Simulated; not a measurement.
# Co4Sc11CeC16, a composed functional: a self-consistent calculation at fixed positions

Program: an electronic-structure code (development build), plane waves with its own PAW datasets. The cell is a crystal's, with a point defect. It was generated, and needn't be a real material.

## Input

Lengths are in Å, energies in eV and positions fractional. Keys for the starting density, mixing and convergence are left out.

```yaml
crystal:
  lattice:
    - [0.069837, 8.852714, -0.032349]
    - [6.81657, 0.05419, 0.099203]
    - [1.633951, 2.248904, -6.073993]
  atoms:
    - { symbol: Co, position: [0.996254, 0.251209, 0.00973] }
    - { symbol: Co, position: [0.999981, 0.775141, 0.991815] }
    - { symbol: Co, position: [0.512338, 0.761154, 0.966212] }
    - { symbol: Co, position: [0.478026, 0.245939, 0.015648] }
    - { symbol: Sc, position: [0.270049, 0.464719, 0.992217] }
    - { symbol: Sc, position: [0.265914, 0.023284, 0.966531] }
    - { symbol: Sc, position: [0.768591, 0.023378, 0.982832] }
    - { symbol: Ce, position: [0.74481, 0.491235, 0.990585] }
    - { symbol: Sc, position: [0.398103, 0.401198, 0.401783] }
    - { symbol: Sc, position: [0.421431, 0.912238, 0.360182] }
    - { symbol: Sc, position: [0.908046, 0.906806, 0.365958] }
    - { symbol: Sc, position: [0.935405, 0.417651, 0.350493] }
    - { symbol: Sc, position: [0.109383, 0.07604, 0.610671] }
    - { symbol: Sc, position: [0.103239, 0.623251, 0.58996] }
    - { symbol: Sc, position: [0.594482, 0.595058, 0.6027] }
    - { symbol: Sc, position: [0.610628, 0.103003, 0.614348] }
    - { symbol: C, position: [0.209513, 0.288873, 0.765703] }
    - { symbol: C, position: [0.225054, 0.81569, 0.730092] }
    - { symbol: C, position: [0.708482, 0.793501, 0.791579] }
    - { symbol: C, position: [0.728446, 0.30269, 0.752971] }
    - { symbol: C, position: [0.37167, 0.807234, 0.758277] }
    - { symbol: C, position: [0.393161, 0.325473, 0.707567] }
    - { symbol: C, position: [0.912811, 0.358666, 0.725858] }
    - { symbol: C, position: [0.900602, 0.819274, 0.703866] }
    - { symbol: C, position: [0.267628, 0.69721, 0.263046] }
    - { symbol: C, position: [0.265318, 0.2042, 0.264095] }
    - { symbol: C, position: [0.778135, 0.178333, 0.27341] }
    - { symbol: C, position: [0.776344, 0.712171, 0.241995] }
    - { symbol: C, position: [0.098087, 0.193103, 0.225945] }
    - { symbol: C, position: [0.098331, 0.682713, 0.256878] }
    - { symbol: C, position: [0.597499, 0.690907, 0.272363] }
    - { symbol: C, position: [0.623348, 0.199248, 0.221197] }
kpoints:
  mp_grid: { grid: [2, 3, 3], shift: [0.5, 0.5, 0.0] }
magnetization:
  spin_polarized: false
scf:
  occupations: { method: fermi_dirac, width: 0.0427 }
  lower_state_search: "off"
hamiltonian:
  pseudopotentials: { kind: paw }
  xc: { exchange: { slater: 0.13, rpbe: 0.87 }, correlation: pbe }
total_charge: 2
basis:
  ecutwfc: 420
```

## Result

- Free energy: -54499.5683 eV per cell, -1703.1115 eV per atom (its zero depends on the PAW datasets)
- Energy extrapolated to zero smearing: -54499.5098 eV per cell
- Valence electrons: 263
- k-points at the start of the run: 9
- Spin: not polarised

Electrons near each atom are the smooth valence density's integral over a sphere (radii in Å: Co 1.39, Sc 1.40, Ce 1.40, C 1.06). The spheres may overlap, only waves up to 11 Å⁻¹ are summed, and the values aren't ionic charges.

| Atom | Electrons |
|---|---|
| Co 1 | 17.32 |
| Co 2 | 16.89 |
| Co 3 | 17.29 |
| Co 4 | 17.03 |
| Sc 5 | 9.98 |
| Sc 6 | 9.95 |
| Sc 7 | 9.90 |
| Ce 8 | 9.91 |
| Sc 9 | 9.99 |
| Sc 10 | 9.78 |
| Sc 11 | 9.96 |
| Sc 12 | 9.86 |
| Sc 13 | 9.89 |
| Sc 14 | 10.07 |
| Sc 15 | 9.83 |
| Sc 16 | 9.77 |
| C 17 | 4.00 |
| C 18 | 4.21 |
| C 19 | 4.16 |
| C 20 | 3.90 |
| C 21 | 4.13 |
| C 22 | 4.04 |
| C 23 | 3.85 |
| C 24 | 3.86 |
| C 25 | 3.90 |
| C 26 | 3.93 |
| C 27 | 4.00 |
| C 28 | 3.95 |
| C 29 | 3.99 |
| C 30 | 4.00 |
| C 31 | 3.95 |
| C 32 | 4.03 |

Long-wave Fourier components of the smooth valence density, as its integral over the cell times exp(-iG·r), in electrons:

| h k l | d, Å | Re | Im |
|---|---|---|---|
| 1 0 0 | 8.299 | 0.94 | -2.33 |
| 0 1 0 | 6.612 | 4.63 | -3.28 |
| 0 0 1 | 6.089 | 42.6 | 0.95 |
| 1 0 1 | 6.006 | 0.92 | -2.23 |
| 1 -1 0 | 5.358 | 6.65 | -0.15 |
| 0 1 1 | 5.146 | -0.36 | -5.19 |
| 1 1 0 | 5.003 | -2.25 | 2.34 |
| 1 1 1 | 4.934 | 0.41 | -0.07 |
| 1 0 -1 | 4.254 | -1.82 | 6.19 |
| 2 0 1 | 4.170 | 33.1 | 1.87 |
| 2 0 0 | 4.149 | 33.5 | 2.53 |
| 1 -1 1 | 4.078 | 6.82 | 4.12 |
| 0 1 -1 | 4.018 | 10.5 | -8.60 |
| 1 -1 -1 | 3.969 | 2.40 | 0.61 |

This state isn't known to be the ground state.
